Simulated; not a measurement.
# Zn4C4N8, a composed functional: a self-consistent calculation at fixed positions

Program: an electronic-structure code (development build), plane waves with its own PAW datasets. The cell is strained, with displaced atoms. It was generated, and needn't be a real material.

## Input

Lengths are in Å, energies in eV and positions fractional. Keys for the starting density, mixing and convergence are left out.

```yaml
crystal:
  lattice:
    - [-0.026594, 0.115402, 5.394107]
    - [4.185844, -4.195226, 2.581992]
    - [4.260538, 4.243326, -2.625091]
  atoms:
    - { symbol: Zn, position: [0.355692, 0.709874, 0.192621] }
    - { symbol: Zn, position: [0.929707, 0.19649, 0.302746] }
    - { symbol: Zn, position: [0.896828, 0.292055, 0.807697] }
    - { symbol: Zn, position: [0.824634, 0.798985, 0.693977] }
    - { symbol: C, position: [0.45479, 0.683525, 0.824755] }
    - { symbol: C, position: [0.870291, 0.824667, 0.318064] }
    - { symbol: C, position: [0.308174, 0.314814, 0.187597] }
    - { symbol: C, position: [0.380337, 0.194335, 0.690146] }
    - { symbol: "N", position: [0.214011, 0.734859, 0.874026] }
    - { symbol: "N", position: [0.035396, 0.877236, 0.26934] }
    - { symbol: "N", position: [0.092562, 0.281113, 0.11871] }
    - { symbol: "N", position: [0.627804, 0.111298, 0.731451] }
    - { symbol: "N", position: [0.499282, 0.388464, 0.238919] }
    - { symbol: "N", position: [0.713095, 0.775321, 0.370561] }
    - { symbol: "N", position: [0.648258, 0.615071, 0.759347] }
    - { symbol: "N", position: [0.09977, 0.231955, 0.618199] }
kpoints:
  mp_grid: { grid: [4, 3, 3], shift: [0.5, 0.5, 0.5] }
magnetization:
  spin_polarized: false
scf:
  occupations: { method: fermi_dirac, width: 0.0932 }
  lower_state_search: "off"
hamiltonian:
  pseudopotentials: { kind: paw }
  xc:
    exchange: { pbe: { weight: 1.0, kappa: 0.81, mu: 0.2238 } }
    correlation: lyp
basis:
  ecutwfc: 420
```

## Result

- Free energy: -17367.3056 eV per cell, -1085.4566 eV per atom (its zero depends on the PAW datasets)
- Energy extrapolated to zero smearing: -17367.3056 eV per cell
- Valence electrons: 104
- k-points at the start of the run: 18
- Spin: not polarised

Electrons near each atom are the smooth valence density's integral over a sphere (radii in Å: Zn 1.40, C 1.06, N 1.02). The spheres may overlap, only waves up to 11 Å⁻¹ are summed, and the values aren't ionic charges.

| Atom | Electrons |
|---|---|
| Zn 1 | 12.12 |
| Zn 2 | 11.93 |
| Zn 3 | 12.03 |
| Zn 4 | 12.12 |
| C 5 | 4.98 |
| C 6 | 5.43 |
| C 7 | 5.57 |
| C 8 | 5.14 |
| N 9 | 5.20 |
| N 10 | 5.50 |
| N 11 | 5.59 |
| N 12 | 5.54 |
| N 13 | 5.45 |
| N 14 | 5.50 |
| N 15 | 5.48 |
| N 16 | 5.28 |

Long-wave Fourier components of the smooth valence density, as the integral over the cell of the density times exp(-iG·r), in electrons:

| h k l | d, Å | Re | Im |
|---|---|---|---|
| 0 0 1 | 6.043 | 0.12 | -0.26 |
| 0 1 0 | 5.973 | 1.03 | 0.31 |
| 1 0 0 | 4.651 | 12.8 | 8.51 |
| 1 0 -1 | 4.565 | 11.8 | -11.9 |
| 1 1 0 | 4.522 | 9.92 | -10.2 |
| 1 1 -1 | 4.473 | 9.97 | 11.4 |
| 0 1 -1 | 4.274 | -8.92 | 0.19 |
| 0 1 1 | 4.223 | -7.98 | -0.27 |
| 1 0 1 | 3.174 | -18.5 | -10.3 |
| 1 -1 0 | 3.168 | 9.40 | 20.1 |
| 1 -1 -1 | 3.131 | -19.2 | 7.95 |
| 1 1 1 | 3.122 | 9.55 | -19.8 |
| 1 0 -2 | 3.093 | 8.98 | -17.7 |
| 1 1 -2 | 3.074 | -18.2 | -9.96 |

This state isn't known to be the ground state.
